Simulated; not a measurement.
# Zr4O8, a composed functional: a self-consistent calculation at fixed positions

Program: an electronic-structure code (development build), plane waves with its own PAW datasets. The cell matches entry 9016714 of the Crystallography Open Database, at 1.029 times its volume per atom.

## Input

Lengths are in Å, energies in eV and positions fractional. Keys for the starting density, mixing and convergence are left out.

```yaml
crystal:
  lattice:
    - [5.19949288, 0.0, 0.0]
    - [0.0, 5.26117408, 0.0]
    - [-0.86099281, 0.0, 5.2983746]
  atoms:
    - { symbol: Zr, position: [0.2754, 0.0395, 0.2083] }
    - { symbol: Zr, position: [0.7246, 0.5395, 0.2917] }
    - { symbol: Zr, position: [0.7246, 0.9605, 0.7917] }
    - { symbol: Zr, position: [0.2754, 0.4605, 0.7083] }
    - { symbol: O, position: [0.07, 0.3317, 0.3447] }
    - { symbol: O, position: [0.93, 0.8317, 0.1553] }
    - { symbol: O, position: [0.93, 0.6683, 0.6553] }
    - { symbol: O, position: [0.07, 0.1683, 0.8447] }
    - { symbol: O, position: [0.4496, 0.7569, 0.4792] }
    - { symbol: O, position: [0.5504, 0.2569, 0.0208] }
    - { symbol: O, position: [0.5504, 0.2431, 0.5208] }
    - { symbol: O, position: [0.4496, 0.7431, 0.9792] }
kpoints:
  mp_grid: { grid: [4, 4, 4], shift: [0.5, 0.5, 0.0] }
magnetization:
  spin_polarized: false
scf:
  occupations: { method: fermi_dirac }
  lower_state_search: "off"
hamiltonian:
  pseudopotentials: { kind: paw }
  xc: { exchange: { slater: 0.63, rpw86: 0.37 }, correlation: pbe }
basis:
  ecutwfc: 420
```

## Result

- Free energy: -20890.1106 eV per cell, -1740.8426 eV per atom (its zero depends on the PAW datasets)
- Energy extrapolated to zero smearing: -20890.1106 eV per cell
- Valence electrons: 96
- k-points at the start of the run: 16
- Spin: not polarised

Electrons near each atom are the smooth valence density's integral over a sphere (radii in Å: Zr 1.40, O 0.95). The spheres may overlap, only waves up to 11 Å⁻¹ are summed, and the values aren't ionic charges.

| Atom | Electrons |
|---|---|
| Zr 1 | 10.26 |
| Zr 2 | 10.26 |
| Zr 3 | 10.26 |
| Zr 4 | 10.26 |
| O 5 | 5.73 |
| O 6 | 5.73 |
| O 7 | 5.73 |
| O 8 | 5.73 |
| O 9 | 5.72 |
| O 10 | 5.72 |
| O 11 | 5.72 |
| O 12 | 5.72 |

Long-wave Fourier components of the smooth valence density, as its integral over the cell times exp(-iG·r), in electrons:

| h k l | d, Å | Re | Im |
|---|---|---|---|
| 1 0 0 | 5.132 | -6.53 | 0.00 |
| 0 1 1 | 3.733 | 12.0 | 0.00 |
| 0 1 -1 | 3.733 | 12.0 | 0.00 |
| 1 1 0 | 3.674 | -8.08 | 0.00 |
| 1 -1 0 | 3.674 | 8.08 | 0.00 |
| 1 1 -1 | 3.196 | 24.2 | 0.00 |
| 1 -1 -1 | 3.196 | 24.2 | 0.00 |
| 1 1 1 | 2.869 | -13.2 | 0.00 |
| 1 -1 1 | 2.869 | -13.2 | 0.00 |
| 0 0 2 | 2.649 | -7.67 | 0.00 |
| 0 2 0 | 2.631 | -7.44 | 0.00 |
| 2 0 0 | 2.566 | 4.94 | 0.00 |
| 1 0 -2 | 2.525 | -15.5 | 0.00 |
| 0 1 2 | 2.366 | 6.07 | 0.00 |

This state isn't known to be the ground state.
